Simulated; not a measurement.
# La2In4P4, PBE: a self-consistent calculation at fixed positions

Program: an electronic-structure code (development build), plane waves with its own PAW datasets. The cell is a known structure type with other elements put in, then strained and with its atoms displaced. It was generated, and needn't be a real material.

## Input

Lengths are in Å, energies in eV and positions fractional. Keys for the starting density, mixing and convergence are left out.

```yaml
crystal:
  lattice:
    - [2.044495, 3.516407, 0.029461]
    - [-1.97815, 3.478103, -0.002505]
    - [0.138356, 0.067362, 17.974367]
  atoms:
    - { symbol: La, position: [0.96444, 0.96962, 0.505498] }
    - { symbol: La, position: [0.003677, 0.030504, 0.00955] }
    - { symbol: In, position: [0.65945, 0.682781, 0.332287] }
    - { symbol: In, position: [0.286254, 0.334273, 0.845391] }
    - { symbol: In, position: [0.712328, 0.606846, 0.162372] }
    - { symbol: In, position: [0.361659, 0.368151, 0.682833] }
    - { symbol: P, position: [0.26868, 0.211754, 0.395459] }
    - { symbol: P, position: [0.618372, 0.615513, 0.900157] }
    - { symbol: P, position: [0.362615, 0.290965, 0.09736] }
    - { symbol: P, position: [0.708864, 0.644534, 0.625727] }
kpoints:
  mp_grid: { grid: [5, 5, 1], shift: [0.0, 0.0, 0.0] }
magnetization:
  spin_polarized: false
scf:
  occupations: { method: fermi_dirac, width: 0.0885 }
  lower_state_search: "off"
hamiltonian:
  pseudopotentials: { kind: paw }
  xc: pbe
basis:
  ecutwfc: 420
```

## Result

- Free energy: -37917.9398 eV per cell, -3791.7940 eV per atom (its zero depends on the PAW datasets)
- Energy extrapolated to zero smearing: -37917.8791 eV per cell
- Valence electrons: 94
- k-points at the start of the run: 13
- Spin: not polarised

Electrons near each atom are the smooth valence density's integral over a sphere (radii in Å: La 1.40, In 1.40, P 1.39). The spheres may overlap, only waves up to 11 Å⁻¹ are summed, and the values aren't ionic charges.

| Atom | Electrons |
|---|---|
| La 1 | 8.25 |
| La 2 | 8.38 |
| In 3 | 11.64 |
| In 4 | 11.61 |
| In 5 | 11.51 |
| In 6 | 11.57 |
| P 7 | 4.82 |
| P 8 | 4.72 |
| P 9 | 4.75 |
| P 10 | 4.63 |

Long-wave Fourier components of the smooth valence density, as its integral over the cell times exp(-iG·r), in electrons:

| h k l | d, Å | Re | Im |
|---|---|---|---|
| 0 0 1 | 17.972 | 2.97 | 0.49 |
| 0 0 2 | 8.986 | -0.85 | -0.07 |
| 0 0 3 | 5.991 | 1.88 | -3.09 |
| 0 0 4 | 4.493 | -16.8 | 1.38 |
| 0 0 5 | 3.595 | -8.27 | -0.03 |
| 1 0 0 | 3.515 | -8.42 | 1.38 |
| 1 1 0 | 3.497 | -11.1 | -2.40 |
| 1 0 1 | 3.461 | 21.2 | -3.81 |
| 0 1 0 | 3.458 | -13.7 | -1.81 |
| 1 0 -1 | 3.439 | -20.2 | -0.88 |
| 1 1 1 | 3.437 | -21.8 | -0.26 |
| 1 1 -1 | 3.428 | 21.2 | -4.60 |
| 0 1 -1 | 3.402 | -20.8 | -2.23 |
| 0 1 1 | 3.390 | 14.5 | -6.77 |

This state isn't known to be the ground state.
